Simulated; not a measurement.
# Si8, PBE: a self-consistent calculation at fixed positions

Program: an electronic-structure code (development build), plane waves with its own PAW datasets. The cell is strained, with displaced atoms. It was generated, and needn't be a real material.

## Input

Lengths are in Å, energies in eV and positions fractional. Keys for the starting density, mixing and convergence are left out.

```yaml
crystal:
  lattice:
    - [-3.100851, 3.271795, 3.109883]
    - [3.144493, -3.225883, 3.107613]
    - [3.162381, 3.287412, -3.063971]
  atoms:
    - { symbol: Si, position: [0.204887, 0.208786, 0.209743] }
    - { symbol: Si, position: [0.510405, 0.012899, 0.306982] }
    - { symbol: Si, position: [0.30815, 0.518482, 0.005588] }
    - { symbol: Si, position: [0.994627, 0.283224, 0.496804] }
    - { symbol: Si, position: [0.796232, 0.795733, 0.803326] }
    - { symbol: Si, position: [0.485368, 0.990321, 0.698341] }
    - { symbol: Si, position: [0.705785, 0.504992, 0.016215] }
    - { symbol: Si, position: [0.991882, 0.691613, 0.500969] }
kpoints:
  mp_grid: { grid: [4, 4, 4], shift: [0.0, 0.5, 0.0] }
magnetization:
  spin_polarized: false
scf:
  occupations: { method: fermi_dirac }
  lower_state_search: "off"
hamiltonian:
  pseudopotentials: { kind: paw }
  xc: pbe
basis:
  ecutwfc: 420
```

## Result

- Free energy: -5084.0156 eV per cell, -635.5019 eV per atom (its zero depends on the PAW datasets)
- Energy extrapolated to zero smearing: -5083.9965 eV per cell
- Valence electrons: 32
- k-points at the start of the run: 32
- Spin: not polarised

Electrons near each atom are the smooth valence density's integral over a sphere (radii in Å: Si 1.40). The spheres may overlap, only waves up to 11 Å⁻¹ are summed, and the values aren't ionic charges.

| Atom | Electrons |
|---|---|
| Si 1 | 3.78 |
| Si 2 | 3.87 |
| Si 3 | 3.79 |
| Si 4 | 3.87 |
| Si 5 | 3.78 |
| Si 6 | 3.75 |
| Si 7 | 3.83 |
| Si 8 | 3.86 |

Long-wave Fourier components of the smooth valence density, as its integral over the cell times exp(-iG·r), in electrons:

| h k l | d, Å | Re | Im |
|---|---|---|---|
| 0 0 1 | 4.589 | -0.23 | -0.39 |
| 1 0 0 | 4.544 | -0.14 | 0.20 |
| 1 -1 0 | 4.503 | 0.01 | 0.03 |
| 0 1 -1 | 4.480 | 0.14 | 0.24 |
| 0 1 0 | 4.458 | -0.07 | 0.17 |
| 1 0 -1 | 4.397 | -0.39 | 0.00 |
| 1 -1 1 | 3.279 | 3.53 | -0.07 |
| 1 -1 -1 | 3.153 | 3.12 | 0.10 |
| 1 1 -1 | 3.108 | 3.03 | 0.05 |
| 1 0 1 | 2.672 | -2.65 | 0.05 |
| 0 1 -2 | 2.632 | -2.65 | -0.14 |
| 2 -1 0 | 2.624 | 2.60 | 0.02 |
| 0 1 1 | 2.619 | -2.76 | 0.31 |
| 1 -2 1 | 2.612 | 2.63 | -0.13 |

This state isn't known to be the ground state.
